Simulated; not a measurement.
# Co6Te4Rb2, PBE: a self-consistent calculation at fixed positions

Program: an electronic-structure code (development build), plane waves with its own PAW datasets. The cell is a known structure type with other elements put in, then strained and with its atoms displaced. It was generated, and needn't be a real material.

## Input

Lengths are in Å, energies in eV and positions fractional. Keys for the starting density, mixing and convergence are left out.

```yaml
crystal:
  lattice:
    - [-0.014555, 4.349666, 0.033259]
    - [8.270663, -2.20249, -0.009028]
    - [3.37127, -0.072063, -7.908365]
  atoms:
    - { symbol: Co, position: [0.740279, 0.413045, 0.509174] }
    - { symbol: Co, position: [0.36492, 0.613169, 0.479909] }
    - { symbol: Te, position: [0.559777, 0.048752, 0.793668] }
    - { symbol: Te, position: [0.439966, 0.961489, 0.215832] }
    - { symbol: Te, position: [0.276931, 0.391812, 0.289936] }
    - { symbol: Te, position: [0.710884, 0.54227, 0.723393] }
    - { symbol: Co, position: [0.107903, 0.132195, 0.583306] }
    - { symbol: Co, position: [0.881763, 0.895004, 0.382919] }
    - { symbol: Rb, position: [0.178682, 0.28555, 0.95992] }
    - { symbol: Rb, position: [0.811917, 0.695937, 0.061773] }
    - { symbol: Co, position: [0.602224, 0.193731, 0.33096] }
    - { symbol: Co, position: [0.372125, 0.834233, 0.598277] }
kpoints:
  mp_grid: { grid: [4, 3, 3], shift: [0.0, 0.5, 0.0] }
magnetization:
  spin_polarized: false
scf:
  occupations: { method: methfessel_paxton, width: 0.0735 }
  lower_state_search: "off"
hamiltonian:
  pseudopotentials: { kind: paw }
  xc: pbe
basis:
  ecutwfc: 420
```

## Result

- Free energy: -65206.4780 eV per cell, -5433.8732 eV per atom (its zero depends on the PAW datasets)
- Energy extrapolated to zero smearing: -65206.4775 eV per cell
- Valence electrons: 184
- k-points at the start of the run: 19
- Spin: not polarised

Electrons near each atom are the smooth valence density's integral over a sphere (radii in Å: Co 1.39, Te 1.40, Rb 1.40). The spheres may overlap, only waves up to 11 Å⁻¹ are summed, and the values aren't ionic charges.

| Atom | Electrons |
|---|---|
| Co 1 | 16.35 |
| Co 2 | 16.39 |
| Te 3 | 14.05 |
| Te 4 | 14.23 |
| Te 5 | 14.22 |
| Te 6 | 14.18 |
| Co 7 | 16.22 |
| Co 8 | 16.37 |
| Rb 9 | 7.57 |
| Rb 10 | 7.52 |
| Co 11 | 16.50 |
| Co 12 | 16.14 |

Long-wave Fourier components of the smooth valence density, as its integral over the cell times exp(-iG·r), in electrons:

| h k l | d, Å | Re | Im |
|---|---|---|---|
| 0 0 1 | 7.911 | -63.6 | -9.59 |
| 0 1 0 | 7.604 | 9.72 | -7.58 |
| 0 1 1 | 7.025 | -1.77 | -7.70 |
| 0 1 -1 | 4.648 | 11.7 | 2.44 |
| 0 1 2 | 4.256 | -4.53 | 11.7 |
| 1 -1 0 | 4.182 | -3.98 | -2.97 |
| 1 0 0 | 4.181 | -32.3 | 2.56 |
| 0 2 1 | 4.112 | 19.5 | 3.99 |
| 0 0 2 | 3.955 | 0.90 | 4.13 |
| 1 -1 -1 | 3.899 | -5.91 | 0.01 |
| 1 0 1 | 3.847 | 1.71 | 5.20 |
| 0 2 0 | 3.802 | 15.3 | 4.30 |
| 1 0 -1 | 3.563 | 10.1 | -0.70 |
| 1 -1 1 | 3.523 | 5.63 | -6.91 |

This state isn't known to be the ground state.
